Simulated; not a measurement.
# Sm2N2, PBE: a self-consistent calculation at fixed positions

Program: an electronic-structure code (development build), plane waves with its own PAW datasets. The cell is a known structure type with other elements put in, at an estimated volume. It was generated, and needn't be a real material.

## Input

Lengths are in Å, energies in eV and positions fractional. Keys for the starting density, mixing and convergence are left out.

```yaml
crystal:
  lattice:
    - [5.0672898, 2.5336449, 2.5336449]
    - [2.5336449, 5.0672898, 2.5336449]
    - [2.5336449, 2.5336449, 5.0672898]
  atoms:
    - { symbol: Sm, position: [0.0, 0.0, 0.0], spin: 5.0 }
    - { symbol: Sm, position: [0.5, 0.5, 0.5], spin: -5.0 }
    - { symbol: "N", position: [0.25, 0.25, 0.25] }
    - { symbol: "N", position: [0.75, 0.75, 0.75] }
kpoints:
  mp_grid: { grid: [6, 6, 6], shift: [0.5, 0.5, 0.5] }
magnetization:
  spin_polarized: true
scf:
  occupations: { method: fermi_dirac, width: 0.0107 }
hamiltonian:
  pseudopotentials: { kind: paw }
  xc: pbe
basis:
  ecutwfc: 420
```

## Result

- Free energy: -17261.4029 eV per cell, -4315.3507 eV per atom (its zero depends on the PAW datasets)
- Energy extrapolated to zero smearing: -17261.4000 eV per cell
- Valence electrons: 42
- k-points at the start of the run: 108 (the crystal's symmetry wasn't imposed)
- Spin: collinear
- Total spin moment of the cell: about -10.0 μB

Electrons near each atom are the smooth valence density's integral over a sphere (radii in Å: Sm 1.40, N 1.02). The spheres may overlap, only waves up to 11 Å⁻¹ are summed, and the values aren't ionic charges. The spin moments are the program's own, from other spheres that don't overlap.

| Atom | Electrons | Spin moment, μB |
|---|---|---|
| Sm 1 | 13.77 | -5.08 |
| Sm 2 | 13.77 | -5.08 |
| N 3 | 4.74 | 0.33 |
| N 4 | 4.74 | 0.33 |

Long-wave Fourier components of the smooth valence density, as its integral over the cell times exp(-iG·r), in electrons:

| h k l | d, Å | Re | Im |
|---|---|---|---|
| 2 2 2 | 2.926 | 10.1 | 0.00 |
| 0 1 1 | 2.926 | 10.1 | 0.00 |
| 1 0 1 | 2.926 | 10.1 | 0.00 |
| 1 1 0 | 2.926 | 10.1 | 0.00 |
| 1 1 2 | 2.534 | 20.4 | 0.00 |
| 1 2 1 | 2.534 | 20.4 | 0.00 |
| 2 1 1 | 2.534 | 20.4 | 0.00 |
| 3 2 3 | 1.792 | 11.3 | 0.00 |
| 3 3 2 | 1.792 | 11.3 | 0.00 |
| 0 1 -1 | 1.792 | 11.3 | 0.00 |
| 2 3 3 | 1.792 | 11.3 | 0.00 |
| 1 0 -1 | 1.792 | 11.3 | 0.00 |
| 1 -1 0 | 1.792 | 11.3 | 0.00 |
| 0 2 1 | 1.713 | 0.02 | 0.00 |

This state isn't known to be the ground state. An open f shell has many self-consistent states, and a run often ends in a higher one.
